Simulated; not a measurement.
# Cl4Be2, PBE: a self-consistent calculation at fixed positions

Program: an electronic-structure code (development build), plane waves with its own PAW datasets. The cell is a known structure type with other elements put in, then strained and with its atoms displaced. It was generated, and needn't be a real material.

## Input

Lengths are in Å, energies in eV and positions fractional. Keys for the starting density, mixing and convergence are left out.

```yaml
crystal:
  lattice:
    - [0.048424, 0.035849, 5.356483]
    - [5.260264, -0.09288, 0.048652]
    - [2.519152, 4.773653, -2.620269]
  atoms:
    - { symbol: Cl, position: [0.176654, 0.040568, 0.223049] }
    - { symbol: Cl, position: [0.874361, 0.889757, 0.798797] }
    - { symbol: Cl, position: [0.347615, 0.363636, 0.742127] }
    - { symbol: Cl, position: [0.6613, 0.567598, 0.281828] }
    - { symbol: Be, position: [0.1968, 0.9834, 0.998534] }
    - { symbol: Be, position: [0.698783, 0.028258, 0.998806] }
kpoints:
  mp_grid: { grid: [4, 4, 4], shift: [0.0, 0.0, 0.0] }
magnetization:
  spin_polarized: false
scf:
  occupations: { method: fermi_dirac }
  lower_state_search: "off"
hamiltonian:
  pseudopotentials: { kind: paw }
  xc: pbe
basis:
  ecutwfc: 420
```

## Result

- Free energy: -4508.2310 eV per cell, -751.3718 eV per atom (its zero depends on the PAW datasets)
- Energy extrapolated to zero smearing: -4508.2310 eV per cell
- Valence electrons: 32
- k-points at the start of the run: 36
- Spin: not polarised

Electrons near each atom are the smooth valence density's integral over a sphere (radii in Å: Cl 1.28, Be 1.31). The spheres may overlap, only waves up to 11 Å⁻¹ are summed, and the values aren't ionic charges.

| Atom | Electrons |
|---|---|
| Cl 1 | 6.51 |
| Cl 2 | 6.36 |
| Cl 3 | 6.20 |
| Cl 4 | 6.14 |
| Be 5 | 3.55 |
| Be 6 | 1.78 |

Long-wave Fourier components of the smooth valence density, as its integral over the cell times exp(-iG·r), in electrons:

| h k l | d, Å | Re | Im |
|---|---|---|---|
| 0 0 1 | 4.835 | 3.41 | -0.13 |
| 1 0 0 | 4.713 | 0.24 | -0.85 |
| 0 1 0 | 4.690 | 2.80 | 0.18 |
| 1 0 -1 | 4.657 | 1.83 | -1.41 |
| 0 1 1 | 4.551 | 6.83 | 0.71 |
| 1 1 0 | 3.787 | 1.08 | -0.08 |
| 1 -1 -1 | 3.717 | 7.45 | -2.26 |
| 1 1 -1 | 3.005 | 14.0 | 2.65 |
| 1 -1 0 | 2.998 | 12.3 | -4.18 |
| 1 1 1 | 2.959 | -13.0 | -0.69 |
| 1 -1 -2 | 2.898 | -10.1 | 1.48 |
| 0 1 -1 | 2.793 | 1.58 | 0.17 |
| 1 0 1 | 2.779 | 1.57 | 0.14 |
| 1 0 -2 | 2.745 | 3.79 | 0.58 |

This state isn't known to be the ground state.
